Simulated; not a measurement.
# Te6K2Li2Ag2, PBE: a self-consistent calculation at fixed positions

Program: an electronic-structure code (development build), plane waves with its own PAW datasets. The cell is a known structure type with other elements put in, at an estimated volume. It was generated, and needn't be a real material.

## Input

Lengths are in Å, energies in eV and positions fractional. Keys for the starting density, mixing and convergence are left out.

```yaml
crystal:
  lattice:
    - [8.678858, 0.0, 0.0]
    - [0.0, 4.067518, 0.0]
    - [-3.839646, 0.0, 9.757496]
  atoms:
    - { symbol: Te, position: [0.09686, 0.75, 0.86516] }
    - { symbol: Te, position: [0.90314, 0.25, 0.13484] }
    - { symbol: K, position: [0.74309, 0.25, 0.71155] }
    - { symbol: K, position: [0.25691, 0.75, 0.28845] }
    - { symbol: Te, position: [0.45401, 0.25, 0.1274] }
    - { symbol: Te, position: [0.54599, 0.75, 0.8726] }
    - { symbol: Li, position: [0.69567, 0.75, 0.16492] }
    - { symbol: Li, position: [0.30433, 0.25, 0.83508] }
    - { symbol: Te, position: [0.73584, 0.75, 0.4349] }
    - { symbol: Te, position: [0.26416, 0.25, 0.5651] }
    - { symbol: Ag, position: [0.07244, 0.75, 0.60204] }
    - { symbol: Ag, position: [0.92756, 0.25, 0.39796] }
kpoints:
  mp_grid: { grid: [3, 5, 2], shift: [0.5, 0.0, 0.5] }
magnetization:
  spin_polarized: false
scf:
  occupations: { method: fermi_dirac }
  lower_state_search: "off"
hamiltonian:
  pseudopotentials: { kind: paw }
  xc: pbe
basis:
  ecutwfc: 420
```

## Result

- Free energy: -60549.7541 eV per cell, -5045.8128 eV per atom (its zero depends on the PAW datasets)
- Energy extrapolated to zero smearing: -60549.5720 eV per cell
- Valence electrons: 158
- k-points at the start of the run: 9
- Spin: not polarised

Electrons near each atom are the smooth valence density's integral over a sphere (radii in Å: Te 1.40, K 1.40, Li 1.40, Ag 1.40). The spheres may overlap, only waves up to 11 Å⁻¹ are summed, and the values aren't ionic charges.

| Atom | Electrons |
|---|---|
| Te 1 | 14.03 |
| Te 2 | 14.03 |
| K 3 | 7.84 |
| K 4 | 7.84 |
| Te 5 | 13.97 |
| Te 6 | 13.97 |
| Li 7 | 2.81 |
| Li 8 | 2.81 |
| Te 9 | 14.12 |
| Te 10 | 14.12 |
| Ag 11 | 18.17 |
| Ag 12 | 18.17 |

Long-wave Fourier components of the smooth valence density, as its integral over the cell times exp(-iG·r), in electrons:

| h k l | d, Å | Re | Im |
|---|---|---|---|
| 0 0 1 | 9.758 | -16.9 | 0.00 |
| 1 0 0 | 8.076 | 22.9 | 0.00 |
| 1 0 -1 | 7.775 | -43.8 | 0.00 |
| 1 0 1 | 5.335 | -10.3 | 0.00 |
| 1 0 -2 | 5.080 | 20.9 | 0.00 |
| 0 0 2 | 4.879 | 8.25 | 0.00 |
| 2 0 -1 | 4.334 | -10.3 | 0.00 |
| 2 0 0 | 4.038 | 7.22 | 0.00 |
| 2 0 -2 | 3.888 | -10.8 | 0.00 |
| 0 1 1 | 3.754 | -25.9 | 0.00 |
| 0 1 -1 | 3.754 | 25.9 | 0.00 |
| 1 1 0 | 3.633 | 4.83 | 0.00 |
| 1 -1 0 | 3.633 | -4.83 | 0.00 |
| 1 0 2 | 3.629 | -7.37 | 0.00 |

This state isn't known to be the ground state.
